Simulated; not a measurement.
# AsB12Ga, a composed functional: a self-consistent calculation at fixed positions

Program: an electronic-structure code (development build), plane waves with its own PAW datasets. The cell is a crystal's, with a point defect. It was generated, and needn't be a real material.

## Input

Lengths are in Å, energies in eV and positions fractional. Keys for the starting density, mixing and convergence are left out.

```yaml
crystal:
  lattice:
    - [0.032333, 3.959469, 4.044863]
    - [3.917698, 0.046731, 4.030465]
    - [3.934136, 3.961509, 0.030293]
  atoms:
    - { symbol: As, position: [0.995348, 0.000992, 0.009963] }
    - { symbol: B, position: [0.844547, 0.492298, 0.491368] }
    - { symbol: B, position: [0.858132, 0.510803, 0.156446] }
    - { symbol: B, position: [0.467826, 0.822574, 0.193009] }
    - { symbol: B, position: [0.482957, 0.836155, 0.507919] }
    - { symbol: B, position: [0.1707, 0.472478, 0.526341] }
    - { symbol: B, position: [0.489672, 0.160507, 0.512712] }
    - { symbol: B, position: [0.491201, 0.166546, 0.834204] }
    - { symbol: B, position: [0.179791, 0.498929, 0.823935] }
    - { symbol: B, position: [0.192337, 0.818772, 0.491734] }
    - { symbol: B, position: [0.505088, 0.50383, 0.818811] }
    - { symbol: B, position: [0.470844, 0.516921, 0.145619] }
    - { symbol: B, position: [0.816046, 0.206943, 0.526993] }
    - { symbol: Ga, position: [0.778815, 0.757164, 0.700859] }
kpoints:
  mp_grid: { grid: [4, 4, 4], shift: [0.0, 0.5, 0.0] }
magnetization:
  spin_polarized: false
scf:
  occupations: { method: fermi_dirac }
  lower_state_search: "off"
hamiltonian:
  pseudopotentials: { kind: paw }
  xc: { exchange: r2scan, correlation: pbe }
basis:
  ecutwfc: 500
```

## Result

- Free energy: -10521.2232 eV per cell, -751.5159 eV per atom (its zero depends on the PAW datasets)
- Energy extrapolated to zero smearing: -10521.1535 eV per cell
- Valence electrons: 64
- k-points at the start of the run: 32
- Spin: not polarised

Electrons near each atom are the smooth valence density's integral over a sphere (radii in Å: As 1.40, B 1.15, Ga 1.40). The spheres may overlap, only waves up to 11 Å⁻¹ are summed, and the values aren't ionic charges.

| Atom | Electrons |
|---|---|
| As 1 | 13.66 |
| B 2 | 3.43 |
| B 3 | 2.97 |
| B 4 | 3.24 |
| B 5 | 3.24 |
| B 6 | 3.30 |
| B 7 | 3.17 |
| B 8 | 3.23 |
| B 9 | 3.36 |
| B 10 | 3.37 |
| B 11 | 3.25 |
| B 12 | 2.93 |
| B 13 | 3.20 |
| Ga 14 | 12.97 |

Long-wave Fourier components of the smooth valence density, as its integral over the cell times exp(-iG·r), in electrons:

| h k l | d, Å | Re | Im |
|---|---|---|---|
| 1 1 1 | 4.610 | 7.14 | -10.1 |
| 0 0 1 | 4.564 | 2.50 | 10.5 |
| 1 0 0 | 4.559 | 7.71 | 9.23 |
| 0 1 0 | 4.537 | 5.85 | 10.6 |
| 1 1 0 | 4.022 | 1.36 | 1.94 |
| 1 0 1 | 3.937 | 1.37 | -2.04 |
| 0 1 1 | 3.909 | 2.81 | -3.42 |
| 2 1 1 | 2.829 | 13.9 | -0.21 |
| 1 2 1 | 2.809 | 15.2 | -0.76 |
| 1 0 -1 | 2.798 | 14.3 | -2.88 |
| 0 1 -1 | 2.798 | 13.5 | -1.89 |
| 1 1 2 | 2.791 | 14.5 | 1.74 |
| 1 -1 0 | 2.757 | 13.5 | -0.52 |
| 2 2 1 | 2.427 | 12.5 | 8.46 |

This state isn't known to be the ground state.
